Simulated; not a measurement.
# As4Ag4Tb2, PBE: a self-consistent calculation at fixed positions

Program: an electronic-structure code (development build), plane waves with its own PAW datasets. The cell is a known structure type with other elements put in, at an estimated volume. It was generated, and needn't be a real material.

## Input

Lengths are in Å, energies in eV and positions fractional. Keys for the starting density, mixing and convergence are left out.

```yaml
crystal:
  lattice:
    - [4.440689, 4.440689, 0.0]
    - [-4.440689, 4.440689, 0.0]
    - [2.220344, 2.220344, -5.312605]
  atoms:
    - { symbol: As, position: [0.389, 0.0, 0.222] }
    - { symbol: As, position: [0.889, 0.5, 0.222] }
    - { symbol: As, position: [0.111, 0.5, 0.778] }
    - { symbol: As, position: [0.611, 0.0, 0.778] }
    - { symbol: Ag, position: [0.0, 0.75, 0.5] }
    - { symbol: Ag, position: [0.5, 0.25, 0.5] }
    - { symbol: Ag, position: [0.0, 0.25, 0.5] }
    - { symbol: Ag, position: [0.5, 0.75, 0.5] }
    - { symbol: Tb, position: [0.0, 0.0, 0.0], spin: 6.0 }
    - { symbol: Tb, position: [0.5, 0.5, 0.0], spin: -6.0 }
kpoints:
  mp_grid: { grid: [4, 3, 4], shift: [0.0, 0.0, 0.0] }
magnetization:
  spin_polarized: true
scf:
  occupations: { method: fermi_dirac }
hamiltonian:
  pseudopotentials: { kind: paw }
  xc: pbe
basis:
  ecutwfc: 420
```

## Result

- Free energy: -69677.5431 eV per cell, -6967.7543 eV per atom (its zero depends on the PAW datasets)
- Energy extrapolated to zero smearing: -69677.2815 eV per cell
- Valence electrons: 174
- k-points at the start of the run: 14
- Spin: collinear
- Total spin moment of the cell: about 0.0 μB

Electrons near each atom are the smooth valence density's integral over a sphere (radii in Å: As 1.40, Ag 1.40, Tb 1.40). The spheres may overlap, only waves up to 11 Å⁻¹ are summed, and the values aren't ionic charges. The spin moments are the program's own, from other spheres that don't overlap.

| Atom | Electrons | Spin moment, μB |
|---|---|---|
| As 1 | 14.22 | 0.01 |
| As 2 | 14.22 | -0.01 |
| As 3 | 14.22 | -0.01 |
| As 4 | 14.22 | 0.01 |
| Ag 5 | 18.16 | 0.00 |
| Ag 6 | 18.16 | 0.00 |
| Ag 7 | 18.16 | 0.00 |
| Ag 8 | 18.16 | 0.00 |
| Tb 9 | 16.66 | 5.63 |
| Tb 10 | 16.66 | -5.63 |

Long-wave Fourier components of the smooth valence density, as its integral over the cell times exp(-iG·r), in electrons:

| h k l | d, Å | Re | Im |
|---|---|---|---|
| 0 0 1 | 5.313 | -25.6 | 0.00 |
| 1 1 0 | 4.097 | -8.39 | 0.00 |
| 1 1 1 | 4.097 | -8.39 | 0.00 |
| 1 -1 0 | 4.097 | -8.39 | 0.00 |
| 1 -1 1 | 4.097 | -8.39 | 0.00 |
| 0 2 0 | 3.140 | 13.0 | 0.00 |
| 2 0 1 | 3.140 | 13.0 | 0.00 |
| 1 1 2 | 2.769 | 40.6 | 0.00 |
| 1 1 -1 | 2.769 | 40.6 | 0.00 |
| 1 -1 2 | 2.769 | 40.6 | 0.00 |
| 1 -1 -1 | 2.769 | 40.6 | 0.00 |
| 0 2 1 | 2.703 | 74.3 | 0.00 |
| 0 2 -1 | 2.703 | 74.3 | 0.00 |
| 2 0 0 | 2.703 | 74.3 | 0.00 |

This state isn't known to be the ground state. An open f shell has many self-consistent states, and a run often ends in a higher one.
